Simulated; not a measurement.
# SrTiO3, r2SCAN: a self-consistent calculation at fixed positions

Program: an electronic-structure code (development build), plane waves with its own PAW datasets. The cell is a known structure type with other elements put in, then strained and with its atoms displaced. It was generated, and needn't be a real material.

## Input

Lengths are in Å, energies in eV and positions fractional. Keys for the starting density, mixing and convergence are left out.

```yaml
crystal:
  lattice:
    - [3.941094, -0.000128, 0.033229]
    - [-0.000128, 3.946389, -0.034099]
    - [0.03338, -0.034254, 3.979944]
  atoms:
    - { symbol: Sr, position: [0.980723, 0.035947, 0.008728] }
    - { symbol: Ti, position: [0.479731, 0.511891, 0.498084] }
    - { symbol: O, position: [0.507002, 0.456737, 0.012677] }
    - { symbol: O, position: [0.508318, 0.99172, 0.501501] }
    - { symbol: O, position: [0.049889, 0.494693, 0.503043] }
kpoints:
  mp_grid: { grid: [5, 5, 5], shift: [0.5, 0.0, 0.0] }
magnetization:
  spin_polarized: true
scf:
  occupations: { method: methfessel_paxton, width: 0.0293 }
hamiltonian:
  pseudopotentials: { kind: paw }
  xc: r2scan
basis:
  ecutwfc: 500
```

## Result

- Free energy: -7774.3448 eV per cell, -1554.8690 eV per atom (its zero depends on the PAW datasets)
- Energy extrapolated to zero smearing: -7774.3448 eV per cell
- Valence electrons: 40
- k-points at the start of the run: 63
- Spin: collinear, with every site's spin moment under 0.01 μB

Electrons near each atom are the smooth valence density's integral over a sphere (radii in Å: Sr 1.40, Ti 1.40, O 0.95). The spheres may overlap, only waves up to 11 Å⁻¹ are summed, and the values aren't ionic charges.

| Atom | Electrons |
|---|---|
| Sr 1 | 8.04 |
| Ti 2 | 12.31 |
| O 3 | 5.76 |
| O 4 | 5.76 |
| O 5 | 5.83 |

Long-wave Fourier components of the smooth valence density, as its integral over the cell times exp(-iG·r), in electrons:

| h k l | d, Å | Re | Im |
|---|---|---|---|
| 0 0 1 | 3.979 | -7.66 | -0.72 |
| 0 1 0 | 3.946 | -7.57 | -2.03 |
| 1 0 0 | 3.941 | -7.93 | -1.47 |
| 0 1 -1 | 2.826 | 6.90 | -2.92 |
| 1 0 1 | 2.824 | 6.93 | 2.98 |
| 1 1 0 | 2.789 | 6.66 | 2.11 |
| 1 -1 0 | 2.788 | 6.32 | 3.43 |
| 0 1 1 | 2.778 | 6.49 | -2.56 |
| 1 0 -1 | 2.777 | 6.67 | 2.45 |
| 1 -1 1 | 2.310 | 7.92 | -3.50 |
| 1 1 -1 | 2.284 | 8.05 | -0.20 |
| 1 1 1 | 2.283 | 8.11 | -1.45 |
| 1 -1 -1 | 2.258 | 7.74 | -2.23 |
| 0 0 2 | 1.990 | 16.1 | -0.80 |

This state isn't known to be the ground state.
